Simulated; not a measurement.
# Fe2As2, r2SCAN +U: a self-consistent calculation at fixed positions

Program: an electronic-structure code (development build), plane waves with its own PAW datasets. The cell is a known structure type with other elements put in, at an estimated volume. It was generated, and needn't be a real material.

## Input

Lengths are in Å, energies in eV and positions fractional. Keys for the starting density, mixing and convergence are left out.

```yaml
crystal:
  lattice:
    - [2.60703725, 2.60703725, 0.0]
    - [-2.60703725, 2.60703725, 0.0]
    - [0.0, 0.0, 5.21407451]
  atoms:
    - { symbol: Fe, position: [0.0, 0.0, 0.0], spin: 5.0 }
    - { symbol: Fe, position: [0.5, 0.5, 0.5], spin: -5.0 }
    - { symbol: As, position: [0.0, 0.0, 0.5] }
    - { symbol: As, position: [0.5, 0.5, 0.0] }
kpoints:
  mp_grid: { grid: [5, 5, 4], shift: [0.0, 0.0, 0.0] }
magnetization:
  spin_polarized: true
scf:
  occupations: { method: gaussian, width: 0.0165 }
hamiltonian:
  pseudopotentials: { kind: paw }
  xc: r2scan
  hubbard:
    projectors: all-electron-ortho-atomic
    sites: [{ species: Fe, l: d, u_eff: 2.07 }]
basis:
  ecutwfc: 500
```

## Result

- Free energy: -18698.3329 eV per cell, -4674.5832 eV per atom (its zero depends on the PAW datasets)
- Energy extrapolated to zero smearing: -18698.3329 eV per cell
- Valence electrons: 62
- k-points at the start of the run: 51 (the crystal's symmetry wasn't imposed)
- Spin: collinear
- Total spin moment of the cell: about 0.0 μB

Electrons near each atom are the smooth valence density's integral over a sphere (radii in Å: Fe 1.40, As 1.40). The spheres may overlap, only waves up to 11 Å⁻¹ are summed, and the values aren't ionic charges. The spin moments are the program's own, from other spheres that don't overlap.

| Atom | Electrons | Spin moment, μB |
|---|---|---|
| Fe 1 | 15.24 | 3.27 |
| Fe 2 | 15.24 | -3.27 |
| As 3 | 14.17 | -0.03 |
| As 4 | 14.17 | 0.03 |

Long-wave Fourier components of the smooth valence density, as its integral over the cell times exp(-iG·r), in electrons:

| h k l | d, Å | Re | Im |
|---|---|---|---|
| 0 1 1 | 3.010 | 2.53 | 0.00 |
| 0 1 -1 | 3.010 | 2.53 | 0.00 |
| 1 0 1 | 3.010 | 2.53 | 0.00 |
| 1 0 -1 | 3.010 | 2.53 | 0.00 |
| 0 0 2 | 2.607 | 38.9 | 0.00 |
| 1 1 0 | 2.607 | 38.9 | 0.00 |
| 1 -1 0 | 2.607 | 38.9 | 0.00 |
| 1 1 1 | 2.332 | -0.13 | 0.00 |
| 1 1 -1 | 2.332 | -0.13 | 0.00 |
| 1 -1 1 | 2.332 | 0.13 | 0.00 |
| 1 -1 -1 | 2.332 | 0.13 | 0.00 |
| 1 1 2 | 1.843 | 28.6 | 0.00 |
| 1 1 -2 | 1.843 | 28.6 | 0.00 |
| 1 -1 2 | 1.843 | 28.6 | 0.00 |

This state isn't known to be the ground state.
